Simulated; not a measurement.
# Pt2DySi2, r2SCAN: a self-consistent calculation at fixed positions

Program: an electronic-structure code (development build), plane waves with its own PAW datasets. The cell is a slab in vacuum. It was generated, and needn't be a real material.

## Input

Lengths are in Å, energies in eV and positions fractional. Keys for the starting density, mixing and convergence are left out.

```yaml
crystal:
  lattice:
    - [5.563493, 0.0, 0.0]
    - [1.44069, 3.813951, 0.0]
    - [0.0, 0.0, 11.974485]
  atoms:
    - { symbol: Pt, position: [0.673806, 0.657476, 0.183547] }
    - { symbol: Pt, position: [0.511137, 0.228345, 0.009095] }
    - { symbol: Dy, position: [0.120304, 0.927112, 0.107568] }
    - { symbol: Si, position: [0.464963, 0.272621, 0.229188] }
    - { symbol: Si, position: [0.053064, 0.482223, 0.306403] }
kpoints:
  mp_grid: { grid: [4, 5, 1], shift: [0.0, 0.0, 0.0] }
magnetization:
  spin_polarized: false
scf:
  occupations: { method: fermi_dirac }
  lower_state_search: standard
hamiltonian:
  pseudopotentials: { kind: paw }
  xc: r2scan
basis:
  ecutwfc: 500
```

## Result

- Free energy: -36964.6196 eV per cell, -7392.9239 eV per atom (its zero depends on the PAW datasets)
- Energy extrapolated to zero smearing: -36964.4331 eV per cell
- Valence electrons: 64
- k-points at the start of the run: 11
- Spin: not polarised

Electrons near each atom are the smooth valence density's integral over a sphere (radii in Å: Pt 1.40, Dy 1.40, Si 1.40). The spheres may overlap, only waves up to 11 Å⁻¹ are summed, and the values aren't ionic charges.

| Atom | Electrons |
|---|---|
| Pt 1 | 17.14 |
| Pt 2 | 16.81 |
| Dy 3 | 17.75 |
| Si 4 | 3.56 |
| Si 5 | 3.13 |

Long-wave Fourier components of the smooth valence density, as its integral over the cell times exp(-iG·r), in electrons:

| h k l | d, Å | Re | Im |
|---|---|---|---|
| 0 0 1 | 11.975 | 38.5 | -36.0 |
| 0 0 2 | 5.987 | 3.86 | -29.3 |
| 1 0 0 | 5.205 | -10.1 | 1.61 |
| 1 0 1 | 4.773 | -5.69 | -2.24 |
| 1 0 -1 | 4.773 | -13.1 | -1.98 |
| 0 0 3 | 3.991 | -5.26 | -8.94 |
| 1 0 2 | 3.928 | -7.28 | -11.1 |
| 1 0 -2 | 3.928 | -5.68 | -5.50 |
| 0 1 0 | 3.814 | 5.52 | 2.55 |
| 1 1 0 | 3.778 | 4.69 | -0.60 |
| 0 1 1 | 3.634 | 20.4 | -3.46 |
| 0 1 -1 | 3.634 | -1.88 | -3.59 |
| 1 1 1 | 3.603 | -2.38 | 3.78 |
| 1 1 -1 | 3.603 | 17.6 | 6.13 |

This state isn't known to be the ground state.
